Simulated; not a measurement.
# C8Sc6Ir2, r2SCAN: a self-consistent calculation at fixed positions

Program: an electronic-structure code (development build), plane waves with its own PAW datasets. The cell is strained, with displaced atoms. It was generated, and needn't be a real material.

## Input

Lengths are in Å, energies in eV and positions fractional. Keys for the starting density, mixing and convergence are left out.

```yaml
crystal:
  lattice:
    - [5.645284, 0.051232, 0.009768]
    - [2.766644, -6.133477, -0.034353]
    - [1.484913, -0.021055, -5.314417]
  atoms:
    - { symbol: C, position: [0.277051, 0.256546, 0.947705] }
    - { symbol: C, position: [0.448908, 0.256794, 0.066334] }
    - { symbol: C, position: [0.734398, 0.752713, 0.074499] }
    - { symbol: C, position: [0.54316, 0.738528, 0.934661] }
    - { symbol: C, position: [0.057942, 0.747423, 0.405095] }
    - { symbol: C, position: [0.224796, 0.710789, 0.574093] }
    - { symbol: C, position: [0.946094, 0.256346, 0.571829] }
    - { symbol: C, position: [0.779201, 0.268531, 0.443613] }
    - { symbol: Sc, position: [0.221774, 0.618174, 0.985717] }
    - { symbol: Sc, position: [0.824876, 0.378639, 0.010647] }
    - { symbol: Sc, position: [0.321788, 0.384471, 0.496735] }
    - { symbol: Sc, position: [0.671348, 0.605148, 0.514024] }
    - { symbol: Sc, position: [0.75037, 0.00367, 0.744549] }
    - { symbol: Sc, position: [0.210637, 0.00459, 0.237043] }
    - { symbol: Ir, position: [0.268363, 0.999173, 0.746115] }
    - { symbol: Ir, position: [0.709525, 0.024612, 0.249848] }
kpoints:
  mp_grid: { grid: [4, 3, 4], shift: [0.0, 0.0, 0.5] }
magnetization:
  spin_polarized: false
scf:
  occupations: { method: fermi_dirac, width: 0.0514 }
  lower_state_search: "off"
hamiltonian:
  pseudopotentials: { kind: paw }
  xc: r2scan
basis:
  ecutwfc: 500
```

## Result

- Free energy: -38761.7433 eV per cell, -2422.6090 eV per atom (its zero depends on the PAW datasets)
- Energy extrapolated to zero smearing: -38761.7289 eV per cell
- Valence electrons: 132
- k-points at the start of the run: 24
- Spin: not polarised

Electrons near each atom are the smooth valence density's integral over a sphere (radii in Å: C 1.06, Sc 1.40, Ir 1.40). The spheres may overlap, only waves up to 11 Å⁻¹ are summed, and the values aren't ionic charges.

| Atom | Electrons |
|---|---|
| C 1 | 4.45 |
| C 2 | 4.47 |
| C 3 | 4.02 |
| C 4 | 4.07 |
| C 5 | 4.13 |
| C 6 | 4.20 |
| C 7 | 4.40 |
| C 8 | 4.51 |
| Sc 9 | 9.96 |
| Sc 10 | 9.83 |
| Sc 11 | 9.96 |
| Sc 12 | 9.93 |
| Sc 13 | 9.94 |
| Sc 14 | 10.02 |
| Ir 15 | 16.28 |
| Ir 16 | 16.38 |

Long-wave Fourier components of the smooth valence density, as its integral over the cell times exp(-iG·r), in electrons:

| h k l | d, Å | Re | Im |
|---|---|---|---|
| 0 1 0 | 6.158 | 18.2 | -3.31 |
| 0 0 1 | 5.317 | 0.48 | 0.29 |
| 1 0 0 | 5.014 | -5.23 | -1.35 |
| 1 1 0 | 4.937 | 2.81 | -0.31 |
| 1 0 1 | 4.187 | 13.4 | -2.50 |
| 1 1 1 | 4.170 | 10.1 | -1.97 |
| 0 1 1 | 4.050 | -1.40 | -0.15 |
| 0 1 -1 | 3.999 | 4.27 | 1.27 |
| 1 -1 0 | 3.310 | -3.48 | 1.57 |
| 1 0 -1 | 3.274 | -9.96 | -0.61 |
| 1 2 0 | 3.244 | -2.35 | 2.73 |
| 1 1 -1 | 3.239 | -14.0 | 0.02 |
| 0 2 0 | 3.079 | 17.2 | -3.98 |
| 1 -1 1 | 3.025 | -8.22 | 1.73 |

This state isn't known to be the ground state.
